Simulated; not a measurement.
# GaNi2, r2SCAN +U: a self-consistent calculation at fixed positions

Program: an electronic-structure code (development build), plane waves with its own PAW datasets. The cell is a crystal's, with a point defect. It was generated, and needn't be a real material.

## Input

Lengths are in Å, energies in eV and positions fractional. Keys for the starting density, mixing and convergence are left out.

```yaml
crystal:
  lattice:
    - [-0.05693, 3.1011, 3.006086]
    - [2.863333, 0.009219, 2.939936]
    - [2.910946, 3.082564, -0.038394]
  atoms:
    - { symbol: Ga, position: [0.010767, 0.998928, 0.979565] }
    - { symbol: Ni, position: [0.255753, 0.235473, 0.219431] }
    - { symbol: Ni, position: [0.809714, 0.741174, 0.724684] }
kpoints:
  mp_grid: { grid: [5, 5, 5], shift: [0.0, 0.5, 0.5] }
magnetization:
  spin_polarized: false
scf:
  occupations: { method: fermi_dirac }
  lower_state_search: "off"
hamiltonian:
  pseudopotentials: { kind: paw }
  xc: r2scan
  hubbard:
    projectors: all-electron-ortho-atomic
    sites: [{ species: Ni, l: d, u_eff: 5.04 }]
basis:
  ecutwfc: 500
```

## Result

- Free energy: -15475.1590 eV per cell, -5158.3863 eV per atom (its zero depends on the PAW datasets)
- Energy extrapolated to zero smearing: -15475.1450 eV per cell
- Valence electrons: 49
- k-points at the start of the run: 63
- Spin: not polarised

Electrons near each atom are the smooth valence density's integral over a sphere (radii in Å: Ga 1.40, Ni 1.38). The spheres may overlap, only waves up to 11 Å⁻¹ are summed, and the values aren't ionic charges.

| Atom | Electrons |
|---|---|
| Ga 1 | 12.04 |
| Ni 2 | 17.39 |
| Ni 3 | 17.39 |

Eigenvalues of the Hubbard occupation matrices (for one spin):

- Ni 2 3d: 0.88 0.89 0.92 0.93 0.93
- Ni 3 3d: 0.88 0.89 0.92 0.93 0.94

Long-wave Fourier components of the smooth valence density, as its integral over the cell times exp(-iG·r), in electrons:

| h k l | d, Å | Re | Im |
|---|---|---|---|
| 1 0 0 | 3.515 | 14.6 | -1.67 |
| 0 0 1 | 3.487 | 10.1 | 1.33 |
| 1 1 1 | 3.424 | 3.67 | 0.39 |
| 0 1 0 | 3.410 | 10.1 | 0.10 |
| 1 0 1 | 3.087 | -18.1 | 1.39 |
| 1 1 0 | 2.991 | -17.6 | 3.00 |
| 0 1 1 | 2.914 | -17.3 | -5.45 |
| 2 1 1 | 2.158 | 28.0 | -3.39 |
| 0 1 -1 | 2.138 | 29.5 | -3.16 |
| 1 0 -1 | 2.125 | 27.6 | -9.60 |
| 1 -1 0 | 2.122 | 28.4 | -6.59 |
| 1 1 2 | 2.116 | 28.2 | 6.10 |
| 1 2 1 | 2.051 | 28.0 | 2.98 |
| 2 0 1 | 1.859 | -0.26 | 1.59 |

This state isn't known to be the ground state.
